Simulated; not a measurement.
# LaBAl2Ru2, a composed functional: a self-consistent calculation at fixed positions

Program: an electronic-structure code (development build), plane waves with its own PAW datasets. The cell matches entry 4315144 of the Crystallography Open Database, at 0.987 times its volume per atom.

## Input

Lengths are in Å, energies in eV and positions fractional. Keys for the starting density, mixing and convergence are left out.

```yaml
crystal:
  lattice:
    - [4.19220155, 0.0, 0.0]
    - [0.0, 4.19220155, 0.0]
    - [0.0, 0.0, 5.6366965]
  atoms:
    - { symbol: La, position: [0.0, 0.0, 0.5], spin: 0.0 }
    - { symbol: B, position: [0.0, 0.0, 0.0], spin: 0.0 }
    - { symbol: Al, position: [0.5, 0.5, 0.2537], spin: 0.0 }
    - { symbol: Al, position: [0.5, 0.5, 0.7463], spin: 0.0 }
    - { symbol: Ru, position: [0.0, 0.5, 0.0], spin: 2.0 }
    - { symbol: Ru, position: [0.5, 0.0, 0.0], spin: 2.0 }
kpoints:
  mp_grid: { grid: [3, 3, 2], shift: [0, 0, 0] }
magnetization:
  spin_polarized: true
scf:
  occupations: { method: fermi_dirac }
hamiltonian:
  pseudopotentials: { kind: paw }
  xc:
    exchange: pbe
    correlation: pbe
    exx: { coeff: 0.168, omega: 0.15 }
basis:
  ecutwfc: 420
```

## Result

The hybrid ran on the mesh above. Its free energy and density were then corrected to a 4×4×3 mesh, by adding the change that a PBE run showed between the two meshes.

- Free energy: -19248.5778 eV per cell, -3208.0963 eV per atom (its zero depends on the PAW datasets)
- Valence electrons: 52
- k-points at the start of the run: 6
- Spin: collinear, with every site's spin moment under 0.01 μB

Electrons near each atom are the smooth valence density's integral over a sphere (radii in Å: La 1.40, B 1.15, Al 1.40, Ru 1.40). The spheres may overlap, only waves up to 11 Å⁻¹ are summed, and the values aren't ionic charges.

| Atom | Electrons |
|---|---|
| La 1 | 8.20 |
| B 2 | 3.15 |
| Al 3 | 2.43 |
| Al 4 | 2.43 |
| Ru 5 | 15.53 |
| Ru 6 | 15.53 |

Long-wave Fourier components of the smooth valence density, as its integral over the cell times exp(-iG·r), in electrons:

| h k l | d, Å | Re | Im |
|---|---|---|---|
| 0 0 1 | 5.637 | 22.0 | 0.00 |
| 0 1 0 | 4.192 | 5.60 | 0.00 |
| 1 0 0 | 4.192 | 5.60 | 0.00 |
| 0 1 1 | 3.364 | -3.14 | 0.00 |
| 0 1 -1 | 3.364 | -3.14 | 0.00 |
| 1 0 1 | 3.364 | -3.14 | 0.00 |
| 1 0 -1 | 3.364 | -3.14 | 0.00 |
| 1 1 0 | 2.964 | -13.0 | 0.00 |
| 1 -1 0 | 2.964 | -13.0 | 0.00 |
| 0 0 2 | 2.818 | 22.0 | 0.00 |
| 1 1 1 | 2.624 | -18.8 | 0.00 |
| 1 1 -1 | 2.624 | -18.8 | 0.00 |
| 1 -1 1 | 2.624 | -18.8 | 0.00 |
| 1 -1 -1 | 2.624 | -18.8 | 0.00 |

This state isn't known to be the ground state.
